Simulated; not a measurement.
# Sn2Ca6H4, PBE: a self-consistent calculation at fixed positions

Program: an electronic-structure code (development build), plane waves with its own PAW datasets. The cell matches entry 4323536 of the Crystallography Open Database, at 0.995 times its volume per atom.

## Input

Lengths are in Å, energies in eV and positions fractional. Keys for the starting density, mixing and convergence are left out.

```yaml
crystal:
  lattice:
    - [4.425653, 5.676077, 0.0]
    - [4.425653, -5.676077, 0.0]
    - [0.0, 0.0, -5.211348]
  atoms:
    - { symbol: Sn, position: [0.69299, 0.30701, 0.75] }
    - { symbol: Sn, position: [0.30701, 0.69299, 0.25] }
    - { symbol: Ca, position: [0.1105, 0.8895, 0.75] }
    - { symbol: Ca, position: [0.8895, 0.1105, 0.25] }
    - { symbol: Ca, position: [0.59063, 0.81357, 0.75] }
    - { symbol: Ca, position: [0.40937, 0.18643, 0.25] }
    - { symbol: Ca, position: [0.81357, 0.59063, 0.25] }
    - { symbol: Ca, position: [0.18643, 0.40937, 0.75] }
    - { symbol: H, position: [0.149, 0.149, 0.0] }
    - { symbol: H, position: [0.851, 0.851, 0.5] }
    - { symbol: H, position: [0.851, 0.851, 0.0] }
    - { symbol: H, position: [0.149, 0.149, 0.5] }
kpoints:
  mp_grid: { grid: [3, 3, 4], shift: [0.5, 0.5, 0.0] }
magnetization:
  spin_polarized: false
scf:
  occupations: { method: fermi_dirac }
  lower_state_search: "off"
hamiltonian:
  pseudopotentials: { kind: paw }
  xc: pbe
basis:
  ecutwfc: 420
```

## Result

- Free energy: -23020.7067 eV per cell, -1918.3922 eV per atom (its zero depends on the PAW datasets)
- Energy extrapolated to zero smearing: -23020.6962 eV per cell
- Valence electrons: 92
- k-points at the start of the run: 12
- Spin: not polarised

Electrons near each atom are the smooth valence density's integral over a sphere (radii in Å: Sn 1.40, Ca 1.40, H 0.66). The spheres may overlap, only waves up to 11 Å⁻¹ are summed, and the values aren't ionic charges.

| Atom | Electrons |
|---|---|
| Sn 1 | 12.29 |
| Sn 2 | 12.29 |
| Ca 3 | 8.47 |
| Ca 4 | 8.47 |
| Ca 5 | 8.43 |
| Ca 6 | 8.43 |
| Ca 7 | 8.43 |
| Ca 8 | 8.43 |
| H 9 | 0.69 |
| H 10 | 0.69 |
| H 11 | 0.69 |
| H 12 | 0.69 |

Long-wave Fourier components of the smooth valence density, as its integral over the cell times exp(-iG·r), in electrons:

| h k l | d, Å | Re | Im |
|---|---|---|---|
| 0 1 0 | 6.980 | -1.04 | 0.00 |
| 1 0 0 | 6.980 | -1.04 | 0.00 |
| 1 -1 0 | 5.676 | -5.68 | 0.00 |
| 1 1 0 | 4.426 | 11.1 | 0.00 |
| 0 1 1 | 4.176 | 5.20 | 0.00 |
| 0 1 -1 | 4.176 | -5.20 | 0.00 |
| 1 0 1 | 4.176 | -5.20 | 0.00 |
| 1 0 -1 | 4.176 | 5.20 | 0.00 |
| 1 -1 1 | 3.839 | -0.20 | 0.00 |
| 1 -1 -1 | 3.839 | 0.20 | 0.00 |
| 0 2 0 | 3.490 | -16.2 | 0.00 |
| 2 0 0 | 3.490 | -16.2 | 0.00 |
| 1 -2 0 | 3.479 | 16.0 | 0.00 |
| 2 -1 0 | 3.479 | 16.0 | 0.00 |

This state isn't known to be the ground state.
